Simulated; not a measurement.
# Ca2Al4Ge4, PBE: a self-consistent calculation at fixed positions

Program: an electronic-structure code (development build), plane waves with its own PAW datasets. The cell is strained, with displaced atoms. It was generated, and needn't be a real material.

## Input

Lengths are in Å, energies in eV and positions fractional. Keys for the starting density, mixing and convergence are left out.

```yaml
crystal:
  lattice:
    - [6.261134, 3.647954, 0.023926]
    - [-2.068635, 3.616068, -0.00062]
    - [0.021092, 0.010948, 7.074765]
  atoms:
    - { symbol: Ca, position: [0.9838, 0.990015, 0.994327] }
    - { symbol: Ca, position: [0.49044, 0.482923, 0.038268] }
    - { symbol: Al, position: [0.206215, 0.541426, 0.654391] }
    - { symbol: Al, position: [0.654938, 0.055814, 0.63392] }
    - { symbol: Al, position: [0.30242, 0.999289, 0.339858] }
    - { symbol: Al, position: [0.799388, 0.444737, 0.368412] }
    - { symbol: Ge, position: [0.170547, 0.453254, 0.27702] }
    - { symbol: Ge, position: [0.679189, 0.95049, 0.28081] }
    - { symbol: Ge, position: [0.305847, 0.945012, 0.74621] }
    - { symbol: Ge, position: [0.846039, 0.463006, 0.739414] }
kpoints:
  mp_grid: { grid: [3, 4, 3], shift: [0.5, 0.0, 0.5] }
magnetization:
  spin_polarized: false
scf:
  occupations: { method: fermi_dirac }
  lower_state_search: "off"
hamiltonian:
  pseudopotentials: { kind: paw }
  xc: pbe
basis:
  ecutwfc: 420
```

## Result

- Free energy: -22963.5670 eV per cell, -2296.3567 eV per atom (its zero depends on the PAW datasets)
- Energy extrapolated to zero smearing: -22963.5331 eV per cell
- Valence electrons: 88
- k-points at the start of the run: 19
- Spin: not polarised

Electrons near each atom are the smooth valence density's integral over a sphere (radii in Å: Ca 1.40, Al 1.40, Ge 1.40). The spheres may overlap, only waves up to 11 Å⁻¹ are summed, and the values aren't ionic charges.

| Atom | Electrons |
|---|---|
| Ca 1 | 8.48 |
| Ca 2 | 8.48 |
| Al 3 | 2.55 |
| Al 4 | 2.11 |
| Al 5 | 2.26 |
| Al 6 | 2.24 |
| Ge 7 | 13.29 |
| Ge 8 | 13.32 |
| Ge 9 | 13.37 |
| Ge 10 | 13.11 |

Long-wave Fourier components of the smooth valence density, as its integral over the cell times exp(-iG·r), in electrons:

| h k l | d, Å | Re | Im |
|---|---|---|---|
| 1 0 0 | 7.246 | 2.83 | -1.12 |
| 0 0 1 | 7.075 | 5.85 | -1.35 |
| 1 0 1 | 5.079 | 1.81 | 3.39 |
| 1 0 -1 | 5.045 | -1.50 | -4.61 |
| 0 1 0 | 4.166 | -0.34 | 0.60 |
| 1 1 0 | 3.624 | -6.68 | -3.28 |
| 2 0 0 | 3.623 | -14.6 | 1.45 |
| 1 -1 0 | 3.599 | -7.67 | 5.47 |
| 0 1 -1 | 3.590 | 1.89 | -1.37 |
| 0 1 1 | 3.589 | -1.00 | 1.32 |
| 0 0 2 | 3.537 | -30.0 | 3.12 |
| 2 0 1 | 3.233 | -15.4 | 3.53 |
| 1 1 1 | 3.229 | 46.6 | 9.38 |
| 1 1 -1 | 3.221 | -17.6 | -9.00 |

This state isn't known to be the ground state.
